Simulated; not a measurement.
# Al2SiRh3Ho3, PBE: a self-consistent calculation at fixed positions

Program: an electronic-structure code (development build), plane waves with its own PAW datasets. The cell is a known structure type with other elements put in, at an estimated volume. It was generated, and needn't be a real material.

## Input

Lengths are in Å, energies in eV and positions fractional. Keys for the starting density, mixing and convergence are left out.

```yaml
crystal:
  lattice:
    - [3.42598913, 5.93398703, 0.0]
    - [-3.42598913, 5.93398703, 0.0]
    - [0.0, 0.0, 4.18282515]
  atoms:
    - { symbol: Al, position: [0.3333, 0.3334, 0.0] }
    - { symbol: Al, position: [0.6667, 0.6666, 0.0] }
    - { symbol: Si, position: [0.0, 0.0, 0.5] }
    - { symbol: Rh, position: [0.237, 0.763, 0.0] }
    - { symbol: Rh, position: [0.763, 0.0, 0.0] }
    - { symbol: Rh, position: [0.0, 0.237, 0.0] }
    - { symbol: Ho, position: [0.567, 0.433, 0.5] }
    - { symbol: Ho, position: [0.433, 0.0, 0.5] }
    - { symbol: Ho, position: [0.0, 0.567, 0.5] }
kpoints:
  mp_grid: { grid: [3, 3, 4], shift: [0.0, 0.0, 0.5] }
magnetization:
  spin_polarized: true
scf:
  occupations: { method: fermi_dirac }
hamiltonian:
  pseudopotentials: { kind: paw }
  xc: pbe
basis:
  ecutwfc: 420
```

## Result

- Free energy: -54882.9400 eV per cell, -6098.1044 eV per atom (its zero depends on the PAW datasets)
- Energy extrapolated to zero smearing: -54882.7187 eV per cell
- Valence electrons: 124
- k-points at the start of the run: 18 (the crystal's symmetry wasn't imposed)
- Spin: collinear
- Total spin moment of the cell: about 11.4 μB

Electrons near each atom are the smooth valence density's integral over a sphere (radii in Å: Al 1.40, Si 1.40, Rh 1.40, Ho 1.40). The spheres may overlap, only waves up to 11 Å⁻¹ are summed, and the values aren't ionic charges. The spin moments are the program's own, from other spheres that don't overlap.

| Atom | Electrons | Spin moment, μB |
|---|---|---|
| Al 1 | 2.34 | -0.01 |
| Al 2 | 2.34 | -0.01 |
| Si 3 | 3.37 | 0.00 |
| Rh 4 | 16.23 | 0.02 |
| Rh 5 | 16.23 | 0.02 |
| Rh 6 | 16.23 | 0.02 |
| Ho 7 | 18.93 | 3.74 |
| Ho 8 | 18.93 | 3.74 |
| Ho 9 | 18.93 | 3.74 |

Long-wave Fourier components of the smooth valence density, as its integral over the cell times exp(-iG·r), in electrons:

| h k l | d, Å | Re | Im |
|---|---|---|---|
| 0 1 0 | 5.934 | 3.16 | 0.00 |
| 1 0 0 | 5.934 | 3.17 | 0.00 |
| 1 1 0 | 5.934 | 3.17 | 0.00 |
| 0 0 1 | 4.183 | -8.24 | 0.00 |
| 1 -1 0 | 3.426 | -23.6 | -1.11 |
| 1 2 0 | 3.426 | -23.6 | -1.11 |
| 2 1 0 | 3.426 | -23.6 | 1.11 |
| 0 1 1 | 3.419 | 23.5 | 0.00 |
| 0 1 -1 | 3.419 | 23.5 | 0.00 |
| 1 0 1 | 3.419 | 23.5 | 0.00 |
| 1 0 -1 | 3.419 | 23.5 | 0.00 |
| 1 1 1 | 3.419 | 23.5 | 0.00 |
| 1 1 -1 | 3.419 | 23.5 | 0.00 |
| 0 2 0 | 2.967 | 21.3 | 0.00 |

This state isn't known to be the ground state. An open f shell has many self-consistent states, and a run often ends in a higher one.
